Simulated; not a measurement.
# Pt4Dy2Si4, PBE: a self-consistent calculation at fixed positions

Program: an electronic-structure code (development build), plane waves with its own PAW datasets. The cell is strained, with displaced atoms. It was generated, and needn't be a real material.

## Input

Lengths are in Å, energies in eV and positions fractional. Keys for the starting density, mixing and convergence are left out.

```yaml
crystal:
  lattice:
    - [-2.094679, 2.098227, 4.955947]
    - [4.189066, -0.004569, 0.00181]
    - [2.085542, 6.284508, -4.955508]
  atoms:
    - { symbol: Pt, position: [0.104594, 0.21201, 0.634424] }
    - { symbol: Pt, position: [0.629073, 0.275163, 0.129531] }
    - { symbol: Pt, position: [0.358722, 0.772859, 0.854162] }
    - { symbol: Pt, position: [0.867486, 0.765797, 0.376472] }
    - { symbol: Dy, position: [0.995662, 0.019591, 0.989027] }
    - { symbol: Dy, position: [0.486769, 0.032112, 0.4753] }
    - { symbol: Si, position: [0.04083, 0.371175, 0.309136] }
    - { symbol: Si, position: [0.555581, 0.39346, 0.793573] }
    - { symbol: Si, position: [0.420232, 0.637898, 0.192094] }
    - { symbol: Si, position: [0.950766, 0.639658, 0.659865] }
kpoints:
  mp_grid: { grid: [4, 5, 3], shift: [0.5, 0.5, 0.0] }
magnetization:
  spin_polarized: false
scf:
  occupations: { method: fermi_dirac }
  lower_state_search: "off"
hamiltonian:
  pseudopotentials: { kind: paw }
  xc: pbe
basis:
  ecutwfc: 420
```

## Result

- Free energy: -73847.7260 eV per cell, -7384.7726 eV per atom (its zero depends on the PAW datasets)
- Energy extrapolated to zero smearing: -73846.9063 eV per cell
- Valence electrons: 128
- k-points at the start of the run: 30
- Spin: not polarised

Electrons near each atom are the smooth valence density's integral over a sphere (radii in Å: Pt 1.40, Dy 1.40, Si 1.40). The spheres may overlap, only waves up to 11 Å⁻¹ are summed, and the values aren't ionic charges.

| Atom | Electrons |
|---|---|
| Pt 1 | 17.43 |
| Pt 2 | 17.23 |
| Pt 3 | 17.24 |
| Pt 4 | 17.43 |
| Dy 5 | 17.86 |
| Dy 6 | 17.91 |
| Si 7 | 3.93 |
| Si 8 | 3.64 |
| Si 9 | 3.66 |
| Si 10 | 4.45 |

Long-wave Fourier components of the smooth valence density, as its integral over the cell times exp(-iG·r), in electrons:

| h k l | d, Å | Re | Im |
|---|---|---|---|
| 0 0 1 | 7.721 | -2.09 | 0.11 |
| 1 0 0 | 5.190 | 2.48 | 0.02 |
| 1 0 -1 | 4.957 | -26.4 | -5.02 |
| 1 0 1 | 3.861 | 27.4 | 4.63 |
| 0 0 2 | 3.860 | 18.0 | 5.52 |
| 0 1 0 | 3.860 | 28.2 | -4.10 |
| 1 -1 -1 | 3.857 | 22.1 | 2.78 |
| 1 -1 0 | 3.685 | 1.65 | -5.01 |
| 0 1 1 | 3.679 | -4.00 | 2.21 |
| 1 0 -2 | 3.584 | 0.82 | 5.61 |
| 0 1 -1 | 3.263 | -1.12 | -3.48 |
| 1 -1 -2 | 3.256 | 3.33 | 0.16 |
| 1 -1 1 | 2.966 | -14.3 | 4.17 |
| 0 1 2 | 2.960 | -13.5 | 2.91 |

This state isn't known to be the ground state.
